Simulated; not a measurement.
# Li4Y4O8, PBE: a self-consistent calculation at fixed positions

Program: an electronic-structure code (development build), plane waves with its own PAW datasets. The cell is a known structure type with other elements put in, at an estimated volume, with no exact symmetry. It was generated, and needn't be a real material.

## Input

Lengths are in Å, energies in eV and positions fractional. Keys for the starting density, mixing and convergence are left out.

```yaml
crystal:
  lattice:
    - [6.26078074, -0.00297289, 0.11135149]
    - [-0.00300507, 6.27125221, -0.05439094]
    - [-2.96149654, -0.04640257, 5.4614022]
  atoms:
    - { symbol: Li, position: [0.258571, 0.624235, 0.009127] }
    - { symbol: Li, position: [0.738591, 0.126263, 0.502857] }
    - { symbol: Li, position: [0.756031, 0.378955, 0.005788] }
    - { symbol: Li, position: [0.239295, 0.86111, 0.502033] }
    - { symbol: "Y", position: [0.240111, 0.13373, 0.981306] }
    - { symbol: "Y", position: [0.758631, 0.621449, 0.504031] }
    - { symbol: "Y", position: [0.75821, 0.8646, 0.984591] }
    - { symbol: "Y", position: [0.239773, 0.356943, 0.501721] }
    - { symbol: O, position: [0.002784, 0.143047, 0.203755] }
    - { symbol: O, position: [0.003922, 0.635982, 0.299424] }
    - { symbol: O, position: [0.996257, 0.852968, 0.798838] }
    - { symbol: O, position: [0.999544, 0.35923, 0.683996] }
    - { symbol: O, position: [0.446193, 0.104982, 0.753392] }
    - { symbol: O, position: [0.545976, 0.60192, 0.750481] }
    - { symbol: O, position: [0.54729, 0.893232, 0.249328] }
    - { symbol: O, position: [0.45949, 0.401123, 0.26636] }
kpoints:
  mp_grid: { grid: [3, 3, 3], shift: [0.5, 0.5, 0.5] }
magnetization:
  spin_polarized: false
scf:
  occupations: { method: fermi_dirac }
hamiltonian:
  pseudopotentials: { kind: paw }
  xc: pbe
basis:
  ecutwfc: 420
```

## Result

- Free energy: -20778.9921 eV per cell, -1298.6870 eV per atom (its zero depends on the PAW datasets)
- Energy extrapolated to zero smearing: -20778.9921 eV per cell
- Valence electrons: 104
- k-points at the start of the run: 14
- Spin: not polarised

Electrons near each atom are the smooth valence density's integral over a sphere (radii in Å: Li 1.40, Y 1.40, O 0.95). The spheres may overlap, only waves up to 11 Å⁻¹ are summed, and the values aren't ionic charges.

| Atom | Electrons |
|---|---|
| Li 1 | 2.79 |
| Li 2 | 2.85 |
| Li 3 | 2.83 |
| Li 4 | 2.87 |
| Y 5 | 8.97 |
| Y 6 | 9.08 |
| Y 7 | 9.02 |
| Y 8 | 9.11 |
| O 9 | 5.68 |
| O 10 | 5.66 |
| O 11 | 5.70 |
| O 12 | 5.72 |
| O 13 | 5.68 |
| O 14 | 5.67 |
| O 15 | 5.62 |
| O 16 | 5.66 |

Long-wave Fourier components of the smooth valence density, as the integral over the cell of the density times exp(-iG·r), in electrons:

| h k l | d, Å | Re | Im |
|---|---|---|---|
| 0 1 0 | 6.271 | -1.02 | -0.42 |
| 1 0 0 | 5.557 | 2.85 | -0.11 |
| 0 0 1 | 5.513 | -1.25 | 1.59 |
| 1 0 -1 | 5.330 | -0.47 | 0.24 |
| 1 -1 0 | 4.177 | 18.7 | -0.63 |
| 0 1 -1 | 4.176 | 17.9 | 0.24 |
| 1 1 0 | 4.140 | -18.7 | -1.11 |
| 0 1 1 | 4.105 | 17.6 | 2.60 |
| 1 1 -1 | 4.078 | 0.17 | 1.89 |
| 1 -1 -1 | 4.045 | -0.56 | -1.48 |
| 1 0 1 | 3.238 | -0.19 | 0.15 |
| 0 2 0 | 3.135 | -1.41 | -0.31 |
| 2 0 -1 | 3.127 | 0.50 | 2.58 |
| 1 0 -2 | 3.104 | 3.81 | 1.75 |

This state isn't known to be the ground state.
